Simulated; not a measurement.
# Co3Lu, PBE: a self-consistent calculation at fixed positions

Program: an electronic-structure code (development build), plane waves with its own PAW datasets. The cell is a known structure type with other elements put in, then strained and with its atoms displaced. It was generated, and needn't be a real material.

## Input

Lengths are in Å, energies in eV and positions fractional. Keys for the starting density, mixing and convergence are left out.

```yaml
crystal:
  lattice:
    - [3.671114, -0.033144, 0.042304]
    - [-0.033144, 3.687383, 0.060999]
    - [0.042304, 0.060999, 3.657066]
  atoms:
    - { symbol: Co, position: [0.991981, 0.51337, 0.51122] }
    - { symbol: Co, position: [0.50225, 0.997825, 0.50567] }
    - { symbol: Co, position: [0.513557, 0.50432, 0.009648] }
    - { symbol: Lu, position: [0.010236, 0.003866, 0.01017] }
kpoints:
  mp_grid: { grid: [5, 5, 5], shift: [0.0, 0.5, 0.0] }
magnetization:
  spin_polarized: false
scf:
  occupations: { method: fermi_dirac }
  lower_state_search: "off"
hamiltonian:
  pseudopotentials: { kind: paw }
  xc: pbe
basis:
  ecutwfc: 420
```

## Result

- Free energy: -30110.0834 eV per cell, -7527.5209 eV per atom (its zero depends on the PAW datasets)
- Energy extrapolated to zero smearing: -30109.9596 eV per cell
- Valence electrons: 76
- k-points at the start of the run: 63
- Spin: not polarised

Electrons near each atom are the smooth valence density's integral over a sphere (radii in Å: Co 1.39, Lu 1.40). The spheres may overlap, only waves up to 11 Å⁻¹ are summed, and the values aren't ionic charges.

| Atom | Electrons |
|---|---|
| Co 1 | 17.04 |
| Co 2 | 17.04 |
| Co 3 | 17.02 |
| Lu 4 | 23.67 |

Long-wave Fourier components of the smooth valence density, as the integral over the cell of the density times exp(-iG·r), in electrons:

| h k l | d, Å | Re | Im |
|---|---|---|---|
| 0 1 0 | 3.685 | 5.46 | 1.26 |
| 1 0 0 | 3.670 | 5.38 | 0.84 |
| 0 0 1 | 3.655 | 5.35 | -0.60 |
| 0 1 1 | 2.640 | 4.00 | -1.93 |
| 1 -1 0 | 2.625 | 4.21 | -2.56 |
| 1 0 1 | 2.621 | 4.10 | -0.67 |
| 1 1 0 | 2.577 | 3.93 | -2.29 |
| 1 0 -1 | 2.560 | 4.11 | -0.86 |
| 0 1 -1 | 2.553 | 4.02 | -0.49 |
| 1 1 1 | 2.147 | 43.4 | -5.20 |
| 1 -1 -1 | 2.139 | 43.4 | 2.48 |
| 1 -1 1 | 2.125 | 43.2 | -2.56 |
| 1 1 -1 | 2.067 | 42.3 | -0.13 |
| 0 2 0 | 1.843 | 37.9 | -2.27 |

This state isn't known to be the ground state. Spin polarisation was switched off, and a magnetic state may lie much lower.
